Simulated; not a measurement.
# SnH6K2N6, r2SCAN: a self-consistent calculation at fixed positions

Program: an electronic-structure code (development build), plane waves with its own PAW datasets. The cell is a slab in vacuum. It was generated, and needn't be a real material.

## Input

Lengths are in Å, energies in eV and positions fractional. Keys for the starting density, mixing and convergence are left out.

```yaml
crystal:
  lattice:
    - [5.790861, 0.0, 0.0]
    - [2.009414, 5.390158, 0.0]
    - [0.0, 0.0, 20.76693476]
  atoms:
    - { symbol: Sn, position: [0.124165, 0.132819, 0.4982465] }
    - { symbol: H, position: [0.536151, 0.995943, 0.56226606] }
    - { symbol: H, position: [0.296089, 0.432079, 0.45547082] }
    - { symbol: H, position: [0.024346, 0.468643, 0.59069549] }
    - { symbol: H, position: [0.701351, 0.274285, 0.44372968] }
    - { symbol: H, position: [0.942226, 0.844937, 0.54966059] }
    - { symbol: H, position: [0.220378, 0.780435, 0.40930451] }
    - { symbol: K, position: [0.514575, 0.48367, 0.57546492] }
    - { symbol: K, position: [0.772231, 0.765975, 0.42999804] }
    - { symbol: "N", position: [0.382059, 0.986167, 0.57795001] }
    - { symbol: "N", position: [0.369553, 0.247794, 0.44903747] }
    - { symbol: "N", position: [0.999354, 0.458502, 0.54997395] }
    - { symbol: "N", position: [0.876067, 0.258184, 0.42871306] }
    - { symbol: "N", position: [0.889841, 0.992365, 0.55347793] }
    - { symbol: "N", position: [0.283214, 0.772342, 0.45235536] }
kpoints:
  mp_grid: { grid: [4, 4, 1], shift: [0.0, 0.0, 0.0] }
magnetization:
  spin_polarized: false
scf:
  occupations: { method: fermi_dirac, width: 0.1086 }
  lower_state_search: "off"
hamiltonian:
  pseudopotentials: { kind: paw }
  xc: r2scan
efield:
  axis: 3
  dipole_correction: true
basis:
  ecutwfc: 500
```

## Result

- Free energy: -11514.9140 eV per cell, -767.6609 eV per atom (its zero depends on the PAW datasets)
- Energy extrapolated to zero smearing: -11514.6559 eV per cell
- Valence electrons: 68
- k-points at the start of the run: 10
- Spin: not polarised

Electrons near each atom are the smooth valence density's integral over a sphere (radii in Å: Sn 1.40, H 0.66, K 1.40, N 1.02). The spheres may overlap, only waves up to 11 Å⁻¹ are summed, and the values aren't ionic charges.

| Atom | Electrons |
|---|---|
| Sn 1 | 12.87 |
| H 2 | 1.07 |
| H 3 | 1.00 |
| H 4 | 1.31 |
| H 5 | 0.94 |
| H 6 | 1.50 |
| H 7 | 1.09 |
| K 8 | 7.84 |
| K 9 | 7.84 |
| N 10 | 4.84 |
| N 11 | 4.89 |
| N 12 | 5.08 |
| N 13 | 4.91 |
| N 14 | 5.06 |
| N 15 | 4.91 |

Long-wave Fourier components of the smooth valence density, as its integral over the cell times exp(-iG·r), in electrons:

| h k l | d, Å | Re | Im |
|---|---|---|---|
| 0 0 1 | 20.767 | -62.8 | 0.51 |
| 0 0 2 | 10.383 | 48.8 | -0.64 |
| 0 0 3 | 6.922 | -29.5 | 0.21 |
| 1 0 0 | 5.426 | 6.29 | -5.40 |
| 0 1 0 | 5.390 | 6.28 | -7.13 |
| 1 0 1 | 5.250 | -4.98 | 3.26 |
| 1 0 -1 | 5.250 | -8.34 | 8.18 |
| 0 1 1 | 5.217 | -5.22 | 6.03 |
| 0 1 -1 | 5.217 | -7.43 | 8.31 |
| 0 0 4 | 5.192 | 9.89 | 0.73 |
| 1 0 2 | 4.809 | 5.02 | -2.77 |
| 1 0 -2 | 4.809 | 10.2 | -10.4 |
| 0 1 2 | 4.784 | 4.54 | -5.29 |
| 0 1 -2 | 4.784 | 8.34 | -9.26 |

This state isn't known to be the ground state.
